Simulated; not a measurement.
# In4O8Cd2, PBE: a self-consistent calculation at fixed positions

Program: an electronic-structure code (development build), plane waves with its own PAW datasets. The cell is strained, with displaced atoms. It was generated, and needn't be a real material.

## Input

Lengths are in Å, energies in eV and positions fractional. Keys for the starting density, mixing and convergence are left out.

```yaml
crystal:
  lattice:
    - [0.145726, 4.491031, 4.484764]
    - [4.498176, 0.112601, 4.517889]
    - [4.596184, 4.622164, 0.014593]
  atoms:
    - { symbol: In, position: [0.644855, 0.606497, 0.628754] }
    - { symbol: In, position: [0.094948, 0.604641, 0.634201] }
    - { symbol: In, position: [0.601356, 0.626055, 0.161137] }
    - { symbol: In, position: [0.58077, 0.136044, 0.667723] }
    - { symbol: O, position: [0.874726, 0.862951, 0.84505] }
    - { symbol: O, position: [0.884251, 0.34154, 0.392083] }
    - { symbol: O, position: [0.834158, 0.857111, 0.414838] }
    - { symbol: O, position: [0.361378, 0.824348, 0.412866] }
    - { symbol: O, position: [0.415771, 0.845341, 0.861799] }
    - { symbol: O, position: [0.347356, 0.43582, 0.375959] }
    - { symbol: O, position: [0.849774, 0.444588, 0.848245] }
    - { symbol: O, position: [0.348444, 0.389753, 0.880873] }
    - { symbol: Cd, position: [0.893662, 0.020888, 0.006215] }
    - { symbol: Cd, position: [0.275833, 0.224611, 0.204174] }
kpoints:
  mp_grid: { grid: [4, 4, 4], shift: [0.5, 0.0, 0.5] }
magnetization:
  spin_polarized: false
scf:
  occupations: { method: fermi_dirac }
  lower_state_search: "off"
hamiltonian:
  pseudopotentials: { kind: paw }
  xc: pbe
basis:
  ecutwfc: 420
```

## Result

- Free energy: -43432.9112 eV per cell, -3102.3508 eV per atom (its zero depends on the PAW datasets)
- Energy extrapolated to zero smearing: -43432.9110 eV per cell
- Valence electrons: 140
- k-points at the start of the run: 32
- Spin: not polarised

Electrons near each atom are the smooth valence density's integral over a sphere (radii in Å: In 1.40, O 0.95, Cd 1.40). The spheres may overlap, only waves up to 11 Å⁻¹ are summed, and the values aren't ionic charges.

| Atom | Electrons |
|---|---|
| In 1 | 12.02 |
| In 2 | 12.36 |
| In 3 | 11.81 |
| In 4 | 11.69 |
| O 5 | 5.80 |
| O 6 | 5.66 |
| O 7 | 5.72 |
| O 8 | 5.73 |
| O 9 | 5.67 |
| O 10 | 5.75 |
| O 11 | 5.88 |
| O 12 | 5.89 |
| Cd 13 | 19.04 |
| Cd 14 | 19.63 |

Long-wave Fourier components of the smooth valence density, as its integral over the cell times exp(-iG·r), in electrons:

| h k l | d, Å | Re | Im |
|---|---|---|---|
| 1 1 1 | 5.288 | -5.80 | 6.28 |
| 0 0 1 | 5.265 | 4.37 | 2.43 |
| 0 1 0 | 5.114 | -1.98 | -0.89 |
| 1 0 0 | 5.064 | -5.14 | 7.97 |
| 1 0 1 | 4.495 | -8.76 | 7.18 |
| 1 1 0 | 4.494 | -6.60 | 7.99 |
| 0 1 1 | 4.469 | 4.64 | -11.0 |
| 1 1 2 | 3.259 | 25.0 | 15.5 |
| 1 2 1 | 3.186 | 27.1 | 17.9 |
| 0 1 -1 | 3.185 | 29.1 | -5.28 |
| 2 1 1 | 3.171 | 19.7 | 18.6 |
| 1 0 -1 | 3.152 | 23.2 | 0.96 |
| 1 -1 0 | 3.087 | 23.3 | 7.32 |
| 1 0 2 | 2.751 | 17.6 | 22.0 |

This state isn't known to be the ground state.
